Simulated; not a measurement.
# Lu2Sb2, BLYP: a self-consistent calculation at fixed positions

Program: an electronic-structure code (development build), plane waves with its own PAW datasets. The cell is a known structure type with other elements put in, at an estimated volume. It was generated, and needn't be a real material.

## Input

Lengths are in Å, energies in eV and positions fractional. Keys for the starting density, mixing and convergence are left out.

```yaml
crystal:
  lattice:
    - [2.004365, 3.471661, 0.0]
    - [-2.004365, 3.471661, 0.0]
    - [0.0, 0.0, 6.692787]
  atoms:
    - { symbol: Lu, position: [0.0, 0.0, 0.0] }
    - { symbol: Lu, position: [0.0, 0.0, 0.5] }
    - { symbol: Sb, position: [0.33333, 0.33334, 0.25] }
    - { symbol: Sb, position: [0.66666, 0.66667, 0.75] }
kpoints:
  mp_grid: { grid: [5, 5, 3], shift: [0.0, 0.0, 0.5] }
magnetization:
  spin_polarized: false
scf:
  occupations: { method: gaussian, width: 0.2002 }
  lower_state_search: "off"
hamiltonian:
  pseudopotentials: { kind: paw }
  xc: blyp
basis:
  ecutwfc: 420
```

## Result

- Free energy: -42516.4157 eV per cell, -10629.1039 eV per atom (its zero depends on the PAW datasets)
- Energy extrapolated to zero smearing: -42516.3994 eV per cell
- Valence electrons: 80
- k-points at the start of the run: 10
- Spin: not polarised

Electrons near each atom are the smooth valence density's integral over a sphere (radii in Å: Lu 1.40, Sb 1.40). The spheres may overlap, only waves up to 11 Å⁻¹ are summed, and the values aren't ionic charges.

| Atom | Electrons |
|---|---|
| Lu 1 | 23.12 |
| Lu 2 | 23.12 |
| Sb 3 | 13.56 |
| Sb 4 | 13.56 |

Long-wave Fourier components of the smooth valence density, as its integral over the cell times exp(-iG·r), in electrons:

| h k l | d, Å | Re | Im |
|---|---|---|---|
| 0 1 0 | 3.472 | 27.2 | 0.00 |
| 1 0 0 | 3.472 | 27.2 | 0.00 |
| 1 1 0 | 3.472 | 27.2 | 0.00 |
| 0 0 2 | 3.346 | 16.8 | 0.00 |
| 0 1 1 | 3.082 | -15.9 | 0.00 |
| 0 1 -1 | 3.082 | 15.9 | 0.00 |
| 1 0 1 | 3.082 | -15.9 | 0.00 |
| 1 0 -1 | 3.082 | 15.9 | 0.00 |
| 1 1 1 | 3.082 | 15.9 | 0.00 |
| 1 1 -1 | 3.082 | -15.9 | 0.00 |
| 0 1 2 | 2.409 | 36.8 | 0.00 |
| 0 1 -2 | 2.409 | 36.8 | 0.00 |
| 1 0 2 | 2.409 | 36.8 | 0.00 |
| 1 0 -2 | 2.409 | 36.8 | 0.00 |

This state isn't known to be the ground state.
